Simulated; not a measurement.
# Ga2As2, r2SCAN: a self-consistent calculation at fixed positions

Program: an electronic-structure code (development build), plane waves with its own PAW datasets. The cell is strained, with displaced atoms. It was generated, and needn't be a real material.

## Input

Lengths are in Å, energies in eV and positions fractional. Keys for the starting density, mixing and convergence are left out.

```yaml
crystal:
  lattice:
    - [-2.760832, 5.480163, 2.790426]
    - [2.756012, 0.011184, 2.763238]
    - [2.788615, 2.764682, -0.021419]
  atoms:
    - { symbol: Ga, position: [0.007711, 0.010025, 0.998317] }
    - { symbol: Ga, position: [0.503927, 0.506778, 0.983871] }
    - { symbol: As, position: [0.120752, 0.368612, 0.253181] }
    - { symbol: As, position: [0.62159, 0.881341, 0.24923] }
kpoints:
  mp_grid: { grid: [3, 5, 6], shift: [0.5, 0.5, 0.0] }
magnetization:
  spin_polarized: false
scf:
  occupations: { method: fermi_dirac }
  lower_state_search: "off"
hamiltonian:
  pseudopotentials: { kind: paw }
  xc: r2scan
basis:
  ecutwfc: 500
```

## Result

- Free energy: -17311.3500 eV per cell, -4327.8375 eV per atom (its zero depends on the PAW datasets)
- Energy extrapolated to zero smearing: -17311.3500 eV per cell
- Valence electrons: 56
- k-points at the start of the run: 46
- Spin: not polarised

Electrons near each atom are the smooth valence density's integral over a sphere (radii in Å: Ga 1.40, As 1.40). The spheres may overlap, only waves up to 11 Å⁻¹ are summed, and the values aren't ionic charges.

| Atom | Electrons |
|---|---|
| Ga 1 | 12.30 |
| Ga 2 | 12.29 |
| As 3 | 14.36 |
| As 4 | 14.34 |

Long-wave Fourier components of the smooth valence density, as its integral over the cell times exp(-iG·r), in electrons:

| h k l | d, Å | Re | Im |
|---|---|---|---|
| 1 0 0 | 6.389 | 0.03 | -0.22 |
| 0 1 1 | 3.341 | -0.43 | -1.47 |
| 1 0 1 | 3.338 | -0.13 | -0.94 |
| 0 1 0 | 3.337 | 0.60 | -0.80 |
| 0 0 1 | 3.224 | 18.7 | -20.2 |
| 2 0 0 | 3.195 | 19.7 | -22.4 |
| 1 1 1 | 3.191 | 18.4 | 20.4 |
| 1 -1 0 | 3.174 | 18.2 | 21.3 |
| 1 1 0 | 2.781 | -1.81 | -2.00 |
| 1 -1 -1 | 2.773 | -1.76 | -1.29 |
| 2 0 1 | 2.749 | -1.73 | -1.07 |
| 1 0 -1 | 2.568 | -0.14 | 0.74 |
| 2 1 1 | 2.534 | -0.52 | -0.90 |
| 2 -1 0 | 2.518 | 0.46 | -0.64 |

This state isn't known to be the ground state.
